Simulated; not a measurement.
# Mo2S4, HSE06: a self-consistent calculation at fixed positions

Program: an electronic-structure code (development build), plane waves with its own PAW datasets. The cell is a known structure type with other elements put in, at an estimated volume. It was generated, and needn't be a real material.

## Input

Lengths are in Å, energies in eV and positions fractional. Keys for the starting density, mixing and convergence are left out.

```yaml
crystal:
  lattice:
    - [1.54318528, 2.67287169, 0.0]
    - [-1.54318528, 2.67287169, 0.0]
    - [0.0, 0.0, 12.16724035]
  atoms:
    - { symbol: Mo, position: [0.33333, 0.33334, 0.25], spin: 2.0 }
    - { symbol: Mo, position: [0.66666, 0.66667, 0.75], spin: 2.0 }
    - { symbol: S, position: [0.33333, 0.33334, 0.621], spin: 0.0 }
    - { symbol: S, position: [0.66666, 0.66667, 0.121], spin: 0.0 }
    - { symbol: S, position: [0.33333, 0.33334, 0.879], spin: 0.0 }
    - { symbol: S, position: [0.66667, 0.66667, 0.379], spin: 0.0 }
kpoints:
  mp_grid: { grid: [4, 4, 1], shift: [0, 0, 0] }
magnetization:
  spin_polarized: true
scf:
  occupations: { method: fermi_dirac, width: 0.0204 }
hamiltonian:
  pseudopotentials: { kind: paw }
  xc: hse06
basis:
  ecutwfc: 420
```

## Result

The hybrid ran on the mesh above. Its free energy and density were then corrected to a 7×7×2 mesh, by adding the change that a PBE run showed between the two meshes.

- Free energy: -13531.4691 eV per cell, -2255.2449 eV per atom (its zero depends on the PAW datasets)
- Valence electrons: 52
- k-points at the start of the run: 4
- Spin: collinear, with every site's spin moment under 0.01 μB

Electrons near each atom are the smooth valence density's integral over a sphere (radii in Å: Mo 1.40, S 1.32). The spheres may overlap, only waves up to 11 Å⁻¹ are summed, and the values aren't ionic charges.

| Atom | Electrons |
|---|---|
| Mo 1 | 13.07 |
| Mo 2 | 13.07 |
| S 3 | 5.56 |
| S 4 | 5.56 |
| S 5 | 5.56 |
| S 6 | 5.56 |

Long-wave Fourier components of the smooth valence density, as its integral over the cell times exp(-iG·r), in electrons:

| h k l | d, Å | Re | Im |
|---|---|---|---|
| 0 0 2 | 6.084 | -22.7 | 0.00 |
| 0 0 4 | 3.042 | 5.03 | 0.00 |
| 0 1 0 | 2.673 | -11.0 | 0.00 |
| 1 0 0 | 2.673 | -11.0 | 0.00 |
| 1 1 0 | 2.673 | -11.0 | 0.00 |
| 0 1 1 | 2.611 | -6.56 | 0.00 |
| 0 1 -1 | 2.611 | 6.56 | 0.00 |
| 1 0 1 | 2.611 | -6.56 | 0.00 |
| 1 0 -1 | 2.611 | 6.56 | 0.00 |
| 1 1 1 | 2.611 | 6.56 | 0.00 |
| 1 1 -1 | 2.611 | -6.56 | 0.00 |
| 0 1 2 | 2.447 | 5.78 | 0.00 |
| 0 1 -2 | 2.447 | 5.78 | 0.00 |
| 1 0 2 | 2.447 | 5.78 | 0.00 |

This state isn't known to be the ground state.
